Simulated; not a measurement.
# O3LaV, r2SCANh: a self-consistent calculation at fixed positions

Program: an electronic-structure code (development build), plane waves with its own PAW datasets. The cell matches entry 4124856 of the Crystallography Open Database, at 1.025 times its volume per atom.

## Input

Lengths are in Å, energies in eV and positions fractional. Keys for the starting density, mixing and convergence are left out.

```yaml
crystal:
  lattice:
    - [3.94191147, 0.0, 0.0]
    - [0.0, 3.94191147, 0.0]
    - [0.0, 0.0, 3.94191147]
  atoms:
    - { symbol: O, position: [0.5, 0.5, 0.0], spin: 0.0 }
    - { symbol: O, position: [0.0, 0.5, 0.5], spin: 0.0 }
    - { symbol: O, position: [0.5, 0.0, 0.5], spin: 0.0 }
    - { symbol: La, position: [0.0, 0.0, 0.0], spin: 0.0 }
    - { symbol: V, position: [0.5, 0.5, 0.5], spin: 2.0 }
kpoints:
  mp_grid: { grid: [3, 3, 3], shift: [0, 0, 0] }
magnetization:
  spin_polarized: true
scf:
  occupations: { method: fermi_dirac, width: 0.0641 }
hamiltonian:
  pseudopotentials: { kind: paw }
  xc: r2scanh
basis:
  ecutwfc: 500
```

## Result

The hybrid ran on the mesh above. Its free energy and density were then corrected to a 5×5×5 mesh, by adding the change that an r2SCAN run showed between the two meshes.

- Free energy: -10894.7034 eV per cell, -2178.9407 eV per atom (its zero depends on the PAW datasets)
- Valence electrons: 42
- Spin: collinear
- Total spin moment of the cell: about 2.0 μB

Electrons near each atom are the smooth valence density's integral over a sphere (radii in Å: O 0.95, La 1.40, V 1.40). The spheres may overlap, only waves up to 11 Å⁻¹ are summed, and the values aren't ionic charges. The spin moments are the program's own, from other spheres that don't overlap.

| Atom | Electrons | Spin moment, μB |
|---|---|---|
| O 1 | 5.78 | 0.02 |
| O 2 | 5.78 | 0.02 |
| O 3 | 5.78 | 0.02 |
| La 4 | 8.01 | 0.03 |
| V 5 | 13.14 | 1.48 |

Long-wave Fourier components of the smooth valence density, as the integral over the cell of the density times exp(-iG·r), in electrons:

| h k l | d, Å | Re | Im |
|---|---|---|---|
| 0 0 1 | 3.942 | -9.14 | 0.00 |
| 0 1 0 | 3.942 | -9.14 | 0.00 |
| 1 0 0 | 3.942 | -9.14 | 0.00 |
| 0 1 1 | 2.787 | 7.01 | 0.00 |
| 0 1 -1 | 2.787 | 6.91 | 0.00 |
| 1 0 1 | 2.787 | 6.91 | 0.00 |
| 1 0 -1 | 2.787 | 7.01 | 0.00 |
| 1 1 0 | 2.787 | 6.91 | 0.00 |
| 1 -1 0 | 2.787 | 7.01 | 0.00 |
| 1 1 1 | 2.276 | 6.42 | 0.00 |
| 1 1 -1 | 2.276 | 6.42 | 0.00 |
| 1 -1 1 | 2.276 | 6.42 | 0.00 |
| 1 -1 -1 | 2.276 | 6.34 | 0.00 |
| 0 0 2 | 1.971 | 15.9 | 0.00 |

This state isn't known to be the ground state. The atoms' spin moments are those before the correction to the finer mesh. A hybrid can settle in a wrong state on a partly filled d or f shell, so these values are doubtful.
